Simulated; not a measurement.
# Pr2Se6Yb2, r2SCAN: a self-consistent calculation at fixed positions

Program: an electronic-structure code (development build), plane waves with its own PAW datasets. The cell matches entry 1532901 of the Crystallography Open Database, at 0.979 times its volume per atom.

## Input

Lengths are in Å, energies in eV and positions fractional. Keys for the starting density, mixing and convergence are left out.

```yaml
crystal:
  lattice:
    - [3.987021, 0.0, 0.0]
    - [1.99351, -6.480696, 0.0]
    - [0.0, 0.0, -9.798745]
  atoms:
    - { symbol: Pr, position: [0.74829, 0.50342, 0.75] }
    - { symbol: Pr, position: [0.25171, 0.49658, 0.25] }
    - { symbol: Se, position: [0.35599, 0.28802, 0.93736] }
    - { symbol: Se, position: [0.64401, 0.71198, 0.43736] }
    - { symbol: Se, position: [0.64401, 0.71198, 0.06264] }
    - { symbol: Se, position: [0.35599, 0.28802, 0.56264] }
    - { symbol: Yb, position: [0.0, 0.0, 0.0] }
    - { symbol: Yb, position: [0.0, 0.0, 0.5] }
    - { symbol: Se, position: [0.08671, 0.82658, 0.75] }
    - { symbol: Se, position: [0.91329, 0.17342, 0.25] }
kpoints:
  mp_grid: { grid: [5, 3, 2], shift: [0.0, 0.0, 0.0] }
magnetization:
  spin_polarized: false
scf:
  occupations: { method: cold, width: 0.0241 }
  lower_state_search: standard
hamiltonian:
  pseudopotentials: { kind: paw }
  xc: r2scan
basis:
  ecutwfc: 500
```

## Result

- Free energy: -74395.0983 eV per cell, -7439.5098 eV per atom (its zero depends on the PAW datasets)
- Energy extrapolated to zero smearing: -74395.0994 eV per cell
- Valence electrons: 170
- k-points at the start of the run: 16
- Spin: not polarised

Electrons near each atom are the smooth valence density's integral over a sphere (radii in Å: Pr 1.40, Se 1.40, Yb 1.40). The spheres may overlap, only waves up to 11 Å⁻¹ are summed, and the values aren't ionic charges.

| Atom | Electrons |
|---|---|
| Pr 1 | 10.28 |
| Pr 2 | 10.28 |
| Se 3 | 15.15 |
| Se 4 | 15.15 |
| Se 5 | 15.15 |
| Se 6 | 15.15 |
| Yb 7 | 22.10 |
| Yb 8 | 22.10 |
| Se 9 | 15.22 |
| Se 10 | 15.22 |

Long-wave Fourier components of the smooth valence density, as its integral over the cell times exp(-iG·r), in electrons:

| h k l | d, Å | Re | Im |
|---|---|---|---|
| 0 1 0 | 6.481 | 22.2 | 0.00 |
| 0 1 1 | 5.405 | -4.44 | 0.00 |
| 0 1 -1 | 5.405 | 4.44 | 0.00 |
| 0 0 2 | 4.899 | 33.8 | 0.00 |
| 0 1 2 | 3.908 | 32.2 | 0.00 |
| 0 1 -2 | 3.908 | 32.2 | 0.00 |
| 1 1 0 | 3.811 | 27.2 | 0.00 |
| 1 0 0 | 3.811 | 27.2 | 0.00 |
| 1 1 1 | 3.552 | -13.6 | 0.00 |
| 1 1 -1 | 3.552 | 13.6 | 0.00 |
| 1 0 1 | 3.552 | 13.6 | 0.00 |
| 1 0 -1 | 3.552 | -13.6 | 0.00 |
| 0 2 0 | 3.240 | -7.37 | 0.00 |
| 0 2 1 | 3.076 | -25.6 | 0.00 |

This state isn't known to be the ground state.
